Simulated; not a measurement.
# B3LiCa4N6, PBE: a self-consistent calculation at fixed positions

Program: an electronic-structure code (development build), plane waves with its own PAW datasets. The cell is strained, with displaced atoms. It was generated, and needn't be a real material.

## Input

Lengths are in Å, energies in eV and positions fractional. Keys for the starting density, mixing and convergence are left out.

```yaml
crystal:
  lattice:
    - [-3.503332, 3.446734, 3.45388]
    - [3.414644, -3.564948, 3.483406]
    - [3.549182, 3.610799, -3.572094]
  atoms:
    - { symbol: B, position: [0.993934, 0.49186, 0.501546] }
    - { symbol: B, position: [0.482127, 0.000625, 0.502851] }
    - { symbol: B, position: [0.502901, 0.47927, 0.997969] }
    - { symbol: Li, position: [0.977412, 0.992567, 0.992519] }
    - { symbol: Ca, position: [0.479835, 0.494796, 0.505069] }
    - { symbol: Ca, position: [0.498228, 0.007661, 0.990878] }
    - { symbol: Ca, position: [0.986414, 0.989957, 0.493994] }
    - { symbol: Ca, position: [0.007282, 0.511074, 0.021449] }
    - { symbol: "N", position: [0.016515, 0.329248, 0.319587] }
    - { symbol: "N", position: [0.287132, 0.986365, 0.298641] }
    - { symbol: "N", position: [0.996671, 0.686175, 0.691308] }
    - { symbol: "N", position: [0.679141, 0.005447, 0.697354] }
    - { symbol: "N", position: [0.317253, 0.296865, 0.00514] }
    - { symbol: "N", position: [0.695608, 0.698489, 0.011206] }
kpoints:
  mp_grid: { grid: [4, 4, 4], shift: [0.0, 0.0, 0.0] }
magnetization:
  spin_polarized: false
scf:
  occupations: { method: fermi_dirac }
hamiltonian:
  pseudopotentials: { kind: paw }
  xc: pbe
basis:
  ecutwfc: 420
```

## Result

- Free energy: -10259.1906 eV per cell, -732.7993 eV per atom (its zero depends on the PAW datasets)
- Energy extrapolated to zero smearing: -10259.1906 eV per cell
- Valence electrons: 82
- k-points at the start of the run: 36
- Spin: not polarised

Electrons near each atom are the smooth valence density's integral over a sphere (radii in Å: B 1.15, Li 1.40, Ca 1.40, N 1.02). The spheres may overlap, only waves up to 11 Å⁻¹ are summed, and the values aren't ionic charges.

| Atom | Electrons |
|---|---|
| B 1 | 4.72 |
| B 2 | 4.32 |
| B 3 | 4.46 |
| Li 4 | 3.41 |
| Ca 5 | 8.62 |
| Ca 6 | 8.63 |
| Ca 7 | 8.56 |
| Ca 8 | 8.62 |
| N 9 | 5.22 |
| N 10 | 5.11 |
| N 11 | 5.13 |
| N 12 | 5.10 |
| N 13 | 5.17 |
| N 14 | 5.07 |

Long-wave Fourier components of the smooth valence density, as its integral over the cell times exp(-iG·r), in electrons:

| h k l | d, Å | Re | Im |
|---|---|---|---|
| 0 1 -1 | 5.029 | 3.15 | -1.53 |
| 0 0 1 | 4.986 | 2.94 | -0.81 |
| 1 0 -1 | 4.975 | 2.65 | 3.21 |
| 1 -1 0 | 4.925 | 2.36 | -0.89 |
| 1 0 0 | 4.864 | 3.01 | -1.08 |
| 0 1 0 | 4.852 | 2.67 | 0.53 |
| 1 -1 1 | 3.527 | -8.76 | -2.24 |
| 1 -1 -1 | 3.481 | -8.39 | -1.38 |
| 1 1 -1 | 3.466 | -8.77 | -0.29 |
| 0 1 -2 | 2.923 | -9.52 | -3.21 |
| 1 1 -2 | 2.904 | -9.01 | 1.03 |
| 1 0 -2 | 2.899 | -9.36 | 0.31 |
| 1 -2 1 | 2.873 | -8.78 | -0.41 |
| 2 -1 -1 | 2.843 | -10.4 | 0.36 |

This state isn't known to be the ground state.
